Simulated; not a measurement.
# Al4C3, PBE: a self-consistent calculation at fixed positions

Program: an electronic-structure code (development build), plane waves with its own PAW datasets. The cell is strained, with displaced atoms. It was generated, and needn't be a real material.

## Input

Lengths are in Å, energies in eV and positions fractional. Keys for the starting density, mixing and convergence are left out.

```yaml
crystal:
  lattice:
    - [0.012768, -1.767543, 2.930851]
    - [0.658223, -1.59174, -2.903785]
    - [8.789726, 0.001129, 0.03864]
  atoms:
    - { symbol: Al, position: [0.28573, 0.574931, 0.11981] }
    - { symbol: C, position: [0.275182, 0.491139, 0.350141] }
    - { symbol: Al, position: [0.848679, 0.7162, 0.38589] }
    - { symbol: Al, position: [0.705697, 0.355923, 0.901588] }
    - { symbol: C, position: [0.804455, 0.588297, 0.65103] }
    - { symbol: C, position: [0.915022, 0.980329, 0.992701] }
    - { symbol: Al, position: [0.121279, 0.316239, 0.603332] }
kpoints:
  mp_grid: { grid: [6, 6, 2], shift: [0.5, 0.0, 0.0] }
magnetization:
  spin_polarized: false
scf:
  occupations: { method: fermi_dirac }
  lower_state_search: "off"
hamiltonian:
  pseudopotentials: { kind: paw }
  xc: pbe
basis:
  ecutwfc: 420
```

## Result

- Free energy: -2901.4800 eV per cell, -414.4971 eV per atom (its zero depends on the PAW datasets)
- Energy extrapolated to zero smearing: -2901.4743 eV per cell
- Valence electrons: 24
- k-points at the start of the run: 36
- Spin: not polarised

Electrons near each atom are the smooth valence density's integral over a sphere (radii in Å: Al 1.40, C 1.06). The spheres may overlap, only waves up to 11 Å⁻¹ are summed, and the values aren't ionic charges.

| Atom | Electrons |
|---|---|
| Al 1 | 2.49 |
| C 2 | 4.07 |
| Al 3 | 2.98 |
| Al 4 | 2.70 |
| C 5 | 3.95 |
| C 6 | 3.91 |
| Al 7 | 2.92 |

Long-wave Fourier components of the smooth valence density, as its integral over the cell times exp(-iG·r), in electrons:

| h k l | d, Å | Re | Im |
|---|---|---|---|
| 0 0 1 | 8.567 | -0.80 | -0.15 |
| 0 0 2 | 4.283 | 2.05 | 0.23 |
| 1 0 0 | 2.958 | 2.93 | 1.23 |
| 0 1 1 | 2.920 | 4.55 | -0.04 |
| 1 -1 0 | 2.918 | 3.32 | 1.23 |
| 1 0 1 | 2.905 | -2.78 | 2.55 |
| 0 1 0 | 2.864 | -2.91 | 1.34 |
| 1 -1 -1 | 2.861 | -2.78 | 1.05 |
| 0 0 3 | 2.856 | 7.08 | 0.42 |
| 1 0 -1 | 2.699 | 4.91 | 0.22 |
| 0 1 2 | 2.673 | 4.32 | -0.21 |
| 1 -1 1 | 2.673 | 4.55 | 0.83 |
| 1 0 2 | 2.582 | 4.76 | 0.30 |
| 0 1 -1 | 2.550 | 4.73 | -0.79 |

This state isn't known to be the ground state.
